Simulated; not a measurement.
# Sr2F2Bi2S4, r2SCAN: a self-consistent calculation at fixed positions

Program: an electronic-structure code (development build), plane waves with its own PAW datasets. The cell is strained, with displaced atoms. It was generated, and needn't be a real material.

## Input

Lengths are in Å, energies in eV and positions fractional. Keys for the starting density, mixing and convergence are left out.

```yaml
crystal:
  lattice:
    - [4.095818, 0.005989, 0.02345]
    - [0.005989, 4.131075, 0.026548]
    - [0.079417, 0.089908, 13.418303]
  atoms:
    - { symbol: Sr, position: [0.249615, 0.244779, 0.102377] }
    - { symbol: Sr, position: [0.759978, 0.752814, 0.891289] }
    - { symbol: F, position: [0.760216, 0.258282, 0.994157] }
    - { symbol: F, position: [0.247432, 0.764171, 0.996552] }
    - { symbol: Bi, position: [0.242219, 0.254625, 0.630848] }
    - { symbol: Bi, position: [0.747221, 0.747558, 0.372647] }
    - { symbol: S, position: [0.258584, 0.268502, 0.378539] }
    - { symbol: S, position: [0.738487, 0.7384, 0.618694] }
    - { symbol: S, position: [0.25387, 0.254733, 0.813972] }
    - { symbol: S, position: [0.752112, 0.727262, 0.191423] }
kpoints:
  mp_grid: { grid: [5, 4, 2], shift: [0.0, 0.5, 0.0] }
magnetization:
  spin_polarized: false
scf:
  occupations: { method: fermi_dirac, width: 0.0207 }
  lower_state_search: "off"
hamiltonian:
  pseudopotentials: { kind: paw }
  xc: r2scan
basis:
  ecutwfc: 500
```

## Result

- Free energy: -37189.1100 eV per cell, -3718.9110 eV per atom (its zero depends on the PAW datasets)
- Energy extrapolated to zero smearing: -37189.1100 eV per cell
- Valence electrons: 88
- k-points at the start of the run: 20
- Spin: not polarised

Electrons near each atom are the smooth valence density's integral over a sphere (radii in Å: Sr 1.40, F 0.96, Bi 1.40, S 1.32). The spheres may overlap, only waves up to 11 Å⁻¹ are summed, and the values aren't ionic charges.

| Atom | Electrons |
|---|---|
| Sr 1 | 8.00 |
| Sr 2 | 8.03 |
| F 3 | 6.76 |
| F 4 | 6.76 |
| Bi 5 | 12.64 |
| Bi 6 | 12.66 |
| S 7 | 5.24 |
| S 8 | 5.24 |
| S 9 | 5.40 |
| S 10 | 5.40 |

Long-wave Fourier components of the smooth valence density, as the integral over the cell of the density times exp(-iG·r), in electrons:

| h k l | d, Å | Re | Im |
|---|---|---|---|
| 0 0 1 | 13.417 | 4.97 | 0.77 |
| 0 0 2 | 6.708 | 9.27 | 1.26 |
| 0 0 3 | 4.472 | 21.0 | 0.80 |
| 0 1 0 | 4.131 | -1.35 | -0.02 |
| 1 0 0 | 4.096 | 0.69 | -0.01 |
| 0 1 1 | 3.962 | 9.97 | -0.12 |
| 0 1 -1 | 3.933 | -7.81 | -0.87 |
| 1 0 1 | 3.930 | 9.63 | 0.06 |
| 1 0 -1 | 3.905 | -7.74 | -1.03 |
| 0 1 2 | 3.538 | -16.6 | 0.11 |
| 1 0 2 | 3.514 | -17.0 | -0.36 |
| 0 1 -2 | 3.497 | 17.9 | -0.20 |
| 1 0 -2 | 3.478 | 18.0 | 0.18 |
| 0 0 4 | 3.354 | -20.6 | 1.17 |

This state isn't known to be the ground state.
